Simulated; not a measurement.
# C2H4Cl2F2, r2SCANh: a self-consistent calculation at fixed positions

Program: an electronic-structure code (development build), plane waves with its own PAW datasets. The cell is strained, with displaced atoms. It was generated, and needn't be a real material.

## Input

Lengths are in Å, energies in eV and positions fractional. Keys for the starting density, mixing and convergence are left out.

```yaml
crystal:
  lattice:
    - [6.850126, -0.004247, 0.005362]
    - [-0.002603, 4.210838, -0.050439]
    - [-1.583868, -0.057014, 4.852726]
  atoms:
    - { symbol: C, position: [0.18769, 0.857295, 0.364118] }
    - { symbol: C, position: [0.812692, 0.354703, 0.644884] }
    - { symbol: H, position: [0.152772, 0.623764, 0.289437] }
    - { symbol: H, position: [0.850105, 0.121777, 0.70538] }
    - { symbol: H, position: [0.26157, 0.892237, 0.565949] }
    - { symbol: H, position: [0.731109, 0.395963, 0.420181] }
    - { symbol: Cl, position: [0.369973, 0.978291, 0.16739] }
    - { symbol: Cl, position: [0.632939, 0.486581, 0.837506] }
    - { symbol: F, position: [0.011747, 0.043006, 0.244975] }
    - { symbol: F, position: [0.979431, 0.549593, 0.73184] }
kpoints:
  mp_grid: { grid: [2, 3, 2], shift: [0, 0, 0] }
magnetization:
  spin_polarized: false
scf:
  occupations: { method: fermi_dirac, width: 0.1472 }
hamiltonian:
  pseudopotentials: { kind: paw }
  xc: r2scanh
basis:
  ecutwfc: 500
```

## Result

The hybrid ran on the mesh above. Its free energy and density were then corrected to a 3×4×4 mesh, by adding the change that an r2SCAN run showed between the two meshes.

- Free energy: -4353.3989 eV per cell, -435.3399 eV per atom (its zero depends on the PAW datasets)
- Valence electrons: 40
- k-points at the start of the run: 8
- Spin: not polarised

Electrons near each atom are the smooth valence density's integral over a sphere (radii in Å: C 1.06, H 0.66, Cl 1.28, F 0.96). The spheres may overlap, only waves up to 11 Å⁻¹ are summed, and the values aren't ionic charges.

| Atom | Electrons |
|---|---|
| C 1 | 4.58 |
| C 2 | 4.68 |
| H 3 | 0.94 |
| H 4 | 0.94 |
| H 5 | 0.99 |
| H 6 | 0.83 |
| Cl 7 | 6.24 |
| Cl 8 | 6.27 |
| F 9 | 6.80 |
| F 10 | 6.87 |

Long-wave Fourier components of the smooth valence density, as its integral over the cell times exp(-iG·r), in electrons:

| h k l | d, Å | Re | Im |
|---|---|---|---|
| 1 0 0 | 6.513 | 8.46 | 0.44 |
| 0 0 1 | 4.853 | -0.85 | -0.10 |
| 1 0 -1 | 4.640 | 7.08 | 0.04 |
| 0 1 0 | 4.210 | 0.08 | 0.48 |
| 1 -1 0 | 3.550 | -5.65 | -10.5 |
| 1 1 0 | 3.522 | 5.85 | -10.2 |
| 1 0 1 | 3.417 | -14.7 | 0.19 |
| 2 0 0 | 3.257 | 5.18 | 0.57 |
| 0 1 -1 | 3.218 | -0.37 | 17.7 |
| 2 0 -1 | 3.201 | 1.97 | 0.07 |
| 1 1 -1 | 3.144 | -0.28 | 6.07 |
| 0 1 1 | 3.143 | 1.43 | -17.8 |
| 1 -1 -1 | 3.092 | 1.23 | 6.33 |
| 1 -1 1 | 2.682 | 5.30 | -6.09 |

This state isn't known to be the ground state.
